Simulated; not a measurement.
# C4BSiSeF2H9, r2SCAN: a self-consistent calculation at fixed positions

Program: an electronic-structure code (development build), plane waves with its own PAW datasets. The system is an isolated atom, molecule or cluster in a periodic box.

## Input

Lengths are in Å, energies in eV and positions fractional. Keys for the starting density, mixing and convergence are left out.

```yaml
crystal:
  lattice:
    - [15.766399, 0.0, 0.0]
    - [0.0, 14.977702, 0.0]
    - [0.0, 0.0, 15.865703]
  atoms:
    - { symbol: C, position: [0.561704516, 0.470285782, 0.399430492] }
    - { symbol: C, position: [0.482500651, 0.422145415, 0.41896961] }
    - { symbol: C, position: [0.414741716, 0.48460648, 0.463121896] }
    - { symbol: B, position: [0.443087931, 0.513232125, 0.551955899] }
    - { symbol: Si, position: [0.55645029, 0.471268783, 0.603008757] }
    - { symbol: Se, position: [0.652233105, 0.437533764, 0.496099292] }
    - { symbol: C, position: [0.393953057, 0.588404015, 0.605568584] }
    - { symbol: F, position: [0.557826516, 0.553314608, 0.386984221] }
    - { symbol: H, position: [0.59041188, 0.439210619, 0.345590197] }
    - { symbol: H, position: [0.454424902, 0.400150438, 0.36305743] }
    - { symbol: H, position: [0.487615769, 0.366079635, 0.460237765] }
    - { symbol: H, position: [0.357022401, 0.45421482, 0.463733431] }
    - { symbol: F, position: [0.397630344, 0.549359211, 0.412589378] }
    - { symbol: H, position: [0.589429992, 0.54244243, 0.654409803] }
    - { symbol: H, position: [0.540133711, 0.390495693, 0.649205283] }
    - { symbol: H, position: [0.347766895, 0.611500751, 0.558569175] }
    - { symbol: H, position: [0.355064855, 0.546907471, 0.654284339] }
    - { symbol: H, position: [0.42675135, 0.633920365, 0.638582256] }
kpoints:
  mp_grid: { grid: [1, 1, 1], shift: [0.0, 0.0, 0.0] }
magnetization:
  spin_polarized: false
scf:
  occupations: { method: fixed }
  lower_state_search: "off"
hamiltonian:
  pseudopotentials: { kind: paw }
  xc: r2scan
basis:
  ecutwfc: 500
```

## Result

- Free energy: -9040.7220 eV per cell, -502.2623 eV per atom (its zero depends on the PAW datasets)
- Valence electrons: 62
- k-points at the start of the run: 1
- Spin: not polarised

Electrons near each atom are the smooth valence density's integral over a sphere (radii in Å: C 1.06, B 1.15, Si 1.40, Se 1.40, F 0.96, H 0.66). The spheres may overlap, only waves up to 11 Å⁻¹ are summed, and the values aren't ionic charges.

| Atom | Electrons |
|---|---|
| C 1 | 5.17 |
| C 2 | 4.79 |
| C 3 | 5.31 |
| B 4 | 3.32 |
| Si 5 | 3.96 |
| Se 6 | 15.09 |
| C 7 | 4.58 |
| F 8 | 6.97 |
| H 9 | 0.93 |
| H 10 | 0.95 |
| H 11 | 0.91 |
| H 12 | 0.99 |
| F 13 | 6.98 |
| H 14 | 0.75 |
| H 15 | 0.75 |
| H 16 | 0.86 |
| H 17 | 0.77 |
| H 18 | 0.98 |

Long-wave Fourier components of the smooth valence density, as its integral over the cell times exp(-iG·r), in electrons:

| h k l | d, Å | Re | Im |
|---|---|---|---|
| 0 0 1 | 15.866 | -52.6 | -6.51 |
| 1 0 0 | 15.766 | -48.5 | 6.41 |
| 0 1 0 | 14.978 | -56.1 | -3.50 |
| 1 0 1 | 11.184 | 42.0 | -0.36 |
| 1 0 -1 | 11.184 | 38.9 | -12.7 |
| 0 1 1 | 10.891 | 46.2 | 10.6 |
| 0 1 -1 | 10.891 | 49.1 | -2.36 |
| 1 1 0 | 10.859 | 51.5 | -4.00 |
| 1 -1 0 | 10.859 | 36.3 | -8.12 |
| 1 1 1 | 8.961 | -43.8 | -1.15 |
| 1 1 -1 | 8.961 | -43.5 | 8.39 |
| 1 -1 1 | 8.961 | -32.1 | 1.21 |
| 1 -1 -1 | 8.961 | -27.5 | 15.9 |
| 0 0 2 | 7.933 | 30.2 | 11.8 |

This state isn't known to be the ground state.
